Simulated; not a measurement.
# K2Rh3Br4, r2SCAN: a self-consistent calculation at fixed positions

Program: an electronic-structure code (development build), plane waves with its own PAW datasets. The cell is a crystal's, with a point defect. It was generated, and needn't be a real material.

## Input

Lengths are in Å, energies in eV and positions fractional. Keys for the starting density, mixing and convergence are left out.

```yaml
crystal:
  lattice:
    - [0.241656, 8.217835, -0.100985]
    - [4.048274, 0.120828, -0.003742]
    - [2.090807, 2.199282, -6.899247]
  atoms:
    - { symbol: K, position: [0.002226, 0.0096, 0.988377] }
    - { symbol: K, position: [0.520241, 0.019379, 0.982245] }
    - { symbol: Rh, position: [0.38269, 0.251392, 0.471373] }
    - { symbol: Rh, position: [0.88165, 0.264032, 0.50885] }
    - { symbol: Rh, position: [0.641191, 0.707693, 0.490809] }
    - { symbol: Br, position: [0.202539, 0.346491, 0.289719] }
    - { symbol: Br, position: [0.695426, 0.372719, 0.278977] }
    - { symbol: Br, position: [0.30864, 0.61279, 0.714137] }
    - { symbol: Br, position: [0.820277, 0.660136, 0.705277] }
kpoints:
  mp_grid: { grid: [3, 5, 3], shift: [0.5, 0.5, 0.5] }
magnetization:
  spin_polarized: false
scf:
  occupations: { method: fermi_dirac }
  lower_state_search: "off"
hamiltonian:
  pseudopotentials: { kind: paw }
  xc: r2scan
total_charge: 1
basis:
  ecutwfc: 500
```

## Result

- Free energy: -33512.2345 eV per cell, -3723.5816 eV per atom (its zero depends on the PAW datasets)
- Energy extrapolated to zero smearing: -33512.0311 eV per cell
- Valence electrons: 96
- k-points at the start of the run: 23
- Spin: not polarised

Electrons near each atom are the smooth valence density's integral over a sphere (radii in Å: K 1.40, Rh 1.40, Br 1.40). The spheres may overlap, only waves up to 11 Å⁻¹ are summed, and the values aren't ionic charges.

| Atom | Electrons |
|---|---|
| K 1 | 7.79 |
| K 2 | 7.80 |
| Rh 3 | 16.20 |
| Rh 4 | 16.19 |
| Rh 5 | 16.28 |
| Br 6 | 6.25 |
| Br 7 | 6.34 |
| Br 8 | 6.12 |
| Br 9 | 6.31 |

Long-wave Fourier components of the smooth valence density, as its integral over the cell times exp(-iG·r), in electrons:

| h k l | d, Å | Re | Im |
|---|---|---|---|
| 1 0 0 | 7.810 | -9.79 | 12.8 |
| 0 0 1 | 6.871 | -36.1 | -1.47 |
| 1 0 1 | 6.188 | 7.54 | -7.45 |
| 1 0 -1 | 4.516 | 9.85 | -13.0 |
| 2 0 1 | 3.958 | 5.59 | -12.9 |
| 2 0 0 | 3.905 | -0.60 | 12.2 |
| 0 1 1 | 3.879 | 6.31 | 12.7 |
| 0 1 0 | 3.878 | -2.99 | -14.3 |
| 1 1 1 | 3.687 | 8.16 | 13.4 |
| 1 0 2 | 3.576 | -3.64 | 5.05 |
| 1 -1 0 | 3.520 | 11.6 | 4.38 |
| 0 0 2 | 3.435 | 32.9 | 5.87 |
| 1 1 0 | 3.429 | -7.87 | -8.31 |
| 1 -1 -1 | 3.295 | -7.64 | -1.14 |

This state isn't known to be the ground state.
